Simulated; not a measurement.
# Co4V2GaCa, PBE: a self-consistent calculation at fixed positions

Program: an electronic-structure code (development build), plane waves with its own PAW datasets. The cell is a crystal's, with a point defect. It was generated, and needn't be a real material.

## Input

Lengths are in Å, energies in eV and positions fractional. Keys for the starting density, mixing and convergence are left out.

```yaml
crystal:
  lattice:
    - [-2.786294, 5.838046, 2.949734]
    - [2.900723, 0.078842, 2.906479]
    - [2.916734, 2.952828, 0.062831]
  atoms:
    - { symbol: Co, position: [0.128947, 0.382986, 0.218638] }
    - { symbol: Co, position: [0.610554, 0.879226, 0.258473] }
    - { symbol: Co, position: [0.376895, 0.129215, 0.731879] }
    - { symbol: Co, position: [0.881029, 0.64064, 0.741782] }
    - { symbol: V, position: [0.254832, 0.753458, 0.498936] }
    - { symbol: V, position: [0.756916, 0.24428, 0.515302] }
    - { symbol: Ga, position: [7.7e-05, 0.993208, 0.998675] }
    - { symbol: Ca, position: [0.498805, 0.49022, 0.003295] }
kpoints:
  mp_grid: { grid: [3, 5, 5], shift: [0.5, 0.0, 0.0] }
magnetization:
  spin_polarized: false
scf:
  occupations: { method: fermi_dirac }
  lower_state_search: "off"
hamiltonian:
  pseudopotentials: { kind: paw }
  xc: pbe
basis:
  ecutwfc: 420
```

## Result

- Free energy: -31927.4330 eV per cell, -3990.9291 eV per atom (its zero depends on the PAW datasets)
- Energy extrapolated to zero smearing: -31927.2586 eV per cell
- Valence electrons: 117
- k-points at the start of the run: 38
- Spin: not polarised

Electrons near each atom are the smooth valence density's integral over a sphere (radii in Å: Co 1.39, V 1.40, Ga 1.40, Ca 1.40). The spheres may overlap, only waves up to 11 Å⁻¹ are summed, and the values aren't ionic charges.

| Atom | Electrons |
|---|---|
| Co 1 | 17.02 |
| Co 2 | 17.06 |
| Co 3 | 17.05 |
| Co 4 | 16.99 |
| V 5 | 12.55 |
| V 6 | 12.44 |
| Ga 7 | 12.54 |
| Ca 8 | 9.48 |

Long-wave Fourier components of the smooth valence density, as its integral over the cell times exp(-iG·r), in electrons:

| h k l | d, Å | Re | Im |
|---|---|---|---|
| 1 0 0 | 6.658 | 2.34 | -1.72 |
| 0 1 1 | 3.523 | 0.33 | -0.77 |
| 1 0 1 | 3.500 | 4.52 | -0.01 |
| 0 1 0 | 3.460 | 4.41 | 0.91 |
| 1 1 1 | 3.418 | -3.99 | 2.15 |
| 2 0 0 | 3.329 | 1.08 | 1.62 |
| 0 0 1 | 3.321 | -2.31 | 0.94 |
| 1 -1 0 | 3.297 | -2.92 | -0.03 |
| 2 0 1 | 2.915 | -18.8 | -6.19 |
| 1 1 0 | 2.885 | -18.8 | 2.57 |
| 1 -1 -1 | 2.879 | -18.5 | 0.50 |
| 2 1 1 | 2.714 | 1.30 | -1.35 |
| 1 0 -1 | 2.628 | 7.30 | -3.09 |
| 2 -1 0 | 2.621 | 4.82 | -1.44 |

This state isn't known to be the ground state.
